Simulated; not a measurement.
# PtP2Zn2, r2SCAN: a self-consistent calculation at fixed positions

Program: an electronic-structure code (development build), plane waves with its own PAW datasets. The cell is a known structure type with other elements put in, then strained and with its atoms displaced. It was generated, and needn't be a real material.

## Input

Lengths are in Å, energies in eV and positions fractional. Keys for the starting density, mixing and convergence are left out.

```yaml
crystal:
  lattice:
    - [0.024947, 3.614323, 0.018429]
    - [3.568742, 0.024947, 0.05517]
    - [1.706052, 1.789308, -5.829581]
  atoms:
    - { symbol: Pt, position: [0.00091, 0.994029, 0.996301] }
    - { symbol: P, position: [0.360369, 0.36205, 0.279592] }
    - { symbol: P, position: [0.638145, 0.636692, 0.719386] }
    - { symbol: Zn, position: [0.774563, 0.240343, 0.503046] }
    - { symbol: Zn, position: [0.248432, 0.751745, 0.498989] }
kpoints:
  mp_grid: { grid: [5, 5, 3], shift: [0.5, 0.0, 0.5] }
magnetization:
  spin_polarized: false
scf:
  occupations: { method: fermi_dirac }
  lower_state_search: "off"
hamiltonian:
  pseudopotentials: { kind: paw }
  xc: r2scan
basis:
  ecutwfc: 500
```

## Result

- Free energy: -20702.4273 eV per cell, -4140.4855 eV per atom (its zero depends on the PAW datasets)
- Energy extrapolated to zero smearing: -20702.3765 eV per cell
- Valence electrons: 52
- k-points at the start of the run: 38
- Spin: not polarised

Electrons near each atom are the smooth valence density's integral over a sphere (radii in Å: Pt 1.40, P 1.39, Zn 1.40). The spheres may overlap, only waves up to 11 Å⁻¹ are summed, and the values aren't ionic charges.

| Atom | Electrons |
|---|---|
| Pt 1 | 16.61 |
| P 2 | 4.97 |
| P 3 | 4.99 |
| Zn 4 | 12.32 |
| Zn 5 | 12.32 |

Long-wave Fourier components of the smooth valence density, as its integral over the cell times exp(-iG·r), in electrons:

| h k l | d, Å | Re | Im |
|---|---|---|---|
| 0 0 1 | 5.864 | -7.24 | 0.49 |
| 1 0 0 | 3.463 | 10.8 | -0.19 |
| 1 0 1 | 3.444 | 7.59 | 0.33 |
| 0 1 0 | 3.442 | 9.85 | 0.46 |
| 0 1 1 | 3.384 | 8.84 | 0.71 |
| 0 0 2 | 2.932 | 24.2 | 0.26 |
| 0 1 -1 | 2.676 | 11.3 | 0.11 |
| 1 0 -1 | 2.667 | 10.9 | -0.20 |
| 1 0 2 | 2.641 | 13.6 | 0.28 |
| 0 1 2 | 2.595 | 11.7 | 0.82 |
| 1 1 1 | 2.556 | -3.74 | 1.37 |
| 1 -1 0 | 2.522 | -3.71 | 1.08 |
| 1 1 0 | 2.369 | 22.5 | -0.43 |
| 1 -1 1 | 2.329 | 22.0 | -1.65 |

This state isn't known to be the ground state.
